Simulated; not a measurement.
# O4AlRb2, a composed functional: a self-consistent calculation at fixed positions

Program: an electronic-structure code (development build), plane waves with its own PAW datasets. The cell is a crystal's, with a point defect. It was generated, and needn't be a real material.

## Input

Lengths are in Å, energies in eV and positions fractional. Keys for the starting density, mixing and convergence are left out.

```yaml
crystal:
  lattice:
    - [-0.02852, 3.963487, 4.014937]
    - [3.935572, -0.010613, 3.99703]
    - [3.919471, 3.929479, 0.005488]
  atoms:
    - { symbol: O, position: [0.11656, 0.107487, 0.138964] }
    - { symbol: O, position: [0.602874, 0.125364, 0.129042] }
    - { symbol: O, position: [0.139482, 0.13111, 0.623418] }
    - { symbol: O, position: [0.131768, 0.62944, 0.122351] }
    - { symbol: Al, position: [0.246848, 0.245956, 0.251589] }
    - { symbol: Rb, position: [0.507535, 0.507703, 0.489486] }
    - { symbol: Rb, position: [0.775132, 0.739125, 0.749029] }
kpoints:
  mp_grid: { grid: [4, 4, 4], shift: [0.5, 0.0, 0.0] }
magnetization:
  spin_polarized: false
scf:
  occupations: { method: fermi_dirac }
  lower_state_search: "off"
hamiltonian:
  pseudopotentials: { kind: paw }
  xc:
    exchange: { pbe: { weight: 1.0, kappa: 0.974, mu: 0.2304 } }
    correlation: pbesol
basis:
  ecutwfc: 420
```

## Result

- Free energy: -9386.1589 eV per cell, -1340.8798 eV per atom (its zero depends on the PAW datasets)
- Energy extrapolated to zero smearing: -9385.9826 eV per cell
- Valence electrons: 45
- k-points at the start of the run: 32
- Spin: not polarised

Electrons near each atom are the smooth valence density's integral over a sphere (radii in Å: O 0.95, Al 1.40, Rb 1.40). The spheres may overlap, only waves up to 11 Å⁻¹ are summed, and the values aren't ionic charges.

| Atom | Electrons |
|---|---|
| O 1 | 5.49 |
| O 2 | 5.56 |
| O 3 | 5.51 |
| O 4 | 5.48 |
| Al 5 | 5.27 |
| Rb 6 | 7.47 |
| Rb 7 | 7.46 |

Long-wave Fourier components of the smooth valence density, as its integral over the cell times exp(-iG·r), in electrons:

| h k l | d, Å | Re | Im |
|---|---|---|---|
| 1 0 0 | 4.610 | 1.76 | -3.51 |
| 0 1 0 | 4.582 | 1.60 | -2.22 |
| 1 1 1 | 4.565 | 1.56 | 2.53 |
| 0 0 1 | 4.557 | 1.17 | -3.69 |
| 1 1 0 | 4.003 | -1.23 | -0.01 |
| 1 0 1 | 3.951 | -1.45 | 0.94 |
| 0 1 1 | 3.942 | -0.83 | -0.35 |
| 2 1 1 | 2.821 | 7.98 | -4.11 |
| 1 0 -1 | 2.813 | 7.96 | -0.95 |
| 1 -1 0 | 2.807 | 7.91 | -1.85 |
| 1 2 1 | 2.804 | 8.01 | -0.97 |
| 0 1 -1 | 2.804 | 7.91 | 1.16 |
| 1 1 2 | 2.775 | 7.85 | 0.59 |
| 2 1 0 | 2.416 | -7.73 | -8.34 |

This state isn't known to be the ground state.
